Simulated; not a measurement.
# U, r2SCAN +U with spin-orbit coupling: a self-consistent calculation at fixed positions

Program: an electronic-structure code (development build), plane waves with its own PAW datasets. The cell is a known structure type with other elements put in, at an estimated volume. It was generated, and needn't be a real material.

## Input

Lengths are in Å, energies in eV and positions fractional. Keys for the starting density, mixing and convergence are left out.

```yaml
crystal:
  lattice:
    - [0.0, 2.359684, 2.359684]
    - [2.359684, 0.0, 2.359684]
    - [2.359684, 2.359684, 0.0]
  atoms:
    - { symbol: U, position: [0.0, 0.0, 0.0], spin: 2, spin_axis: [0.0, 0.70711, 0.70711] }
kpoints:
  mp_grid: { grid: [7, 7, 7], shift: [0.0, 0.0, 0.0] }
magnetization:
  noncollinear: true
  spin_orbit: true
scf:
  occupations: { method: fermi_dirac, width: 0.1403 }
hamiltonian:
  pseudopotentials: { kind: paw_fr }
  xc: r2scan
  hubbard:
    projectors: all-electron-ortho-atomic
    sites: [{ species: U, l: f, u_eff: 6.18 }]
basis:
  ecutwfc: 500
```

## Result

- Free energy: -14067.1497 eV per cell, -14067.1497 eV per atom (its zero depends on the PAW datasets)
- Energy extrapolated to zero smearing: -14067.1187 eV per cell
- Valence electrons: 14
- k-points at the start of the run: 64
- Spin: spinor wavefunctions
- Total spin moment of the cell: about (0.0, 2.4, 2.4) μB

Electrons near each atom are the smooth valence density's integral over a sphere (radii in Å: U 1.40). The spheres may overlap, only waves up to 11 Å⁻¹ are summed, and the values aren't ionic charges. The spin moments are the program's own, under a smooth weight round each atom that overlaps its neighbours', so an atom can show some of a neighbour's spin and they needn't add up to the total.

| Atom | Electrons | Spin moment (x, y, z), μB |
|---|---|---|
| U 1 | 11.22 | 0.00, 1.73, 1.73 |

Eigenvalues of the Hubbard occupation matrices (spin and orbital together):

- U 1 5f: 0.00 0.00 0.00 0.01 0.01 0.01 0.01 0.01 0.01 0.01 0.02 0.95 0.95 0.96

Long-wave Fourier components of the smooth valence density, as the integral over the cell of the density times exp(-iG·r), in electrons:

| h k l | d, Å | Re | Im |
|---|---|---|---|
| 0 0 1 | 2.725 | 4.71 | 0.00 |
| 0 1 0 | 2.725 | 4.71 | 0.00 |
| 1 0 0 | 2.725 | 4.71 | 0.00 |
| 1 1 1 | 2.725 | 4.71 | 0.00 |
| 0 1 1 | 2.360 | 3.47 | 0.00 |
| 1 0 1 | 2.360 | 3.47 | 0.00 |
| 1 1 0 | 2.360 | 3.47 | 0.00 |
| 1 2 1 | 1.669 | 0.94 | 0.00 |
| 2 1 1 | 1.669 | 0.95 | 0.00 |
| 0 1 -1 | 1.669 | 0.94 | 0.00 |
| 1 0 -1 | 1.669 | 0.94 | 0.00 |
| 1 1 2 | 1.669 | 0.94 | 0.00 |
| 1 -1 0 | 1.669 | 0.94 | 0.00 |
| 0 1 2 | 1.423 | 0.15 | 0.00 |

A later search on this cell and these settings reached a lower state, so the state above isn't the ground state. An open f shell has many self-consistent states, and a run often ends in a higher one.
